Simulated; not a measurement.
# Zn8Tm4, PBE: a self-consistent calculation at fixed positions

Program: an electronic-structure code (development build), plane waves with its own PAW datasets. The cell is a known structure type with other elements put in, then strained and with its atoms displaced. It was generated, and needn't be a real material.

## Input

Lengths are in Å, energies in eV and positions fractional. Keys for the starting density, mixing and convergence are left out.

```yaml
crystal:
  lattice:
    - [5.38304, -0.038837, -0.01646]
    - [-2.725154, 4.629538, 0.052118]
    - [-0.026899, 0.082819, 8.827644]
  atoms:
    - { symbol: Zn, position: [0.990204, 0.977234, 0.996758] }
    - { symbol: Zn, position: [0.03892, 0.025826, 0.506774] }
    - { symbol: Tm, position: [0.29872, 0.642202, 0.047985] }
    - { symbol: Tm, position: [0.685718, 0.376181, 0.558499] }
    - { symbol: Tm, position: [0.284483, 0.634378, 0.458691] }
    - { symbol: Tm, position: [0.669946, 0.331932, 0.947305] }
    - { symbol: Zn, position: [0.846534, 0.677499, 0.23318] }
    - { symbol: Zn, position: [0.154358, 0.825316, 0.770035] }
    - { symbol: Zn, position: [0.326338, 0.16405, 0.255231] }
    - { symbol: Zn, position: [0.202893, 0.333227, 0.763561] }
    - { symbol: Zn, position: [0.839584, 0.134225, 0.221857] }
    - { symbol: Zn, position: [0.629163, 0.81377, 0.754556] }
kpoints:
  mp_grid: { grid: [4, 4, 2], shift: [0.0, 0.0, 0.0] }
magnetization:
  spin_polarized: false
scf:
  occupations: { method: fermi_dirac }
  lower_state_search: "off"
hamiltonian:
  pseudopotentials: { kind: paw }
  xc: pbe
basis:
  ecutwfc: 420
```

## Result

- Free energy: -78200.7027 eV per cell, -6516.7252 eV per atom (its zero depends on the PAW datasets)
- Energy extrapolated to zero smearing: -78200.0370 eV per cell
- Valence electrons: 188
- k-points at the start of the run: 20
- Spin: not polarised

Electrons near each atom are the smooth valence density's integral over a sphere (radii in Å: Zn 1.40, Tm 1.40). The spheres may overlap, only waves up to 11 Å⁻¹ are summed, and the values aren't ionic charges.

| Atom | Electrons |
|---|---|
| Zn 1 | 11.58 |
| Zn 2 | 11.36 |
| Tm 3 | 21.01 |
| Tm 4 | 20.96 |
| Tm 5 | 20.97 |
| Tm 6 | 21.02 |
| Zn 7 | 11.43 |
| Zn 8 | 11.47 |
| Zn 9 | 11.38 |
| Zn 10 | 11.47 |
| Zn 11 | 11.38 |
| Zn 12 | 11.40 |

Long-wave Fourier components of the smooth valence density, as its integral over the cell times exp(-iG·r), in electrons:

| h k l | d, Å | Re | Im |
|---|---|---|---|
| 0 0 1 | 8.826 | 5.61 | 3.69 |
| 1 -1 0 | 4.678 | -4.97 | -4.34 |
| 1 0 0 | 4.619 | 1.71 | -7.24 |
| 0 1 0 | 4.609 | -16.6 | 1.36 |
| 0 0 2 | 4.413 | 22.0 | -2.98 |
| 1 -1 -1 | 4.159 | -6.74 | 2.63 |
| 0 1 1 | 4.118 | 6.82 | -3.43 |
| 1 -1 1 | 4.108 | 2.23 | 1.83 |
| 1 0 1 | 4.100 | -3.71 | -2.74 |
| 1 0 -1 | 4.085 | 2.84 | 10.8 |
| 0 1 -1 | 4.054 | 3.69 | 5.10 |
| 1 -1 -2 | 3.234 | -23.1 | 0.03 |
| 0 1 2 | 3.218 | -23.9 | 1.48 |
| 1 0 2 | 3.198 | 0.32 | -4.65 |

This state isn't known to be the ground state.
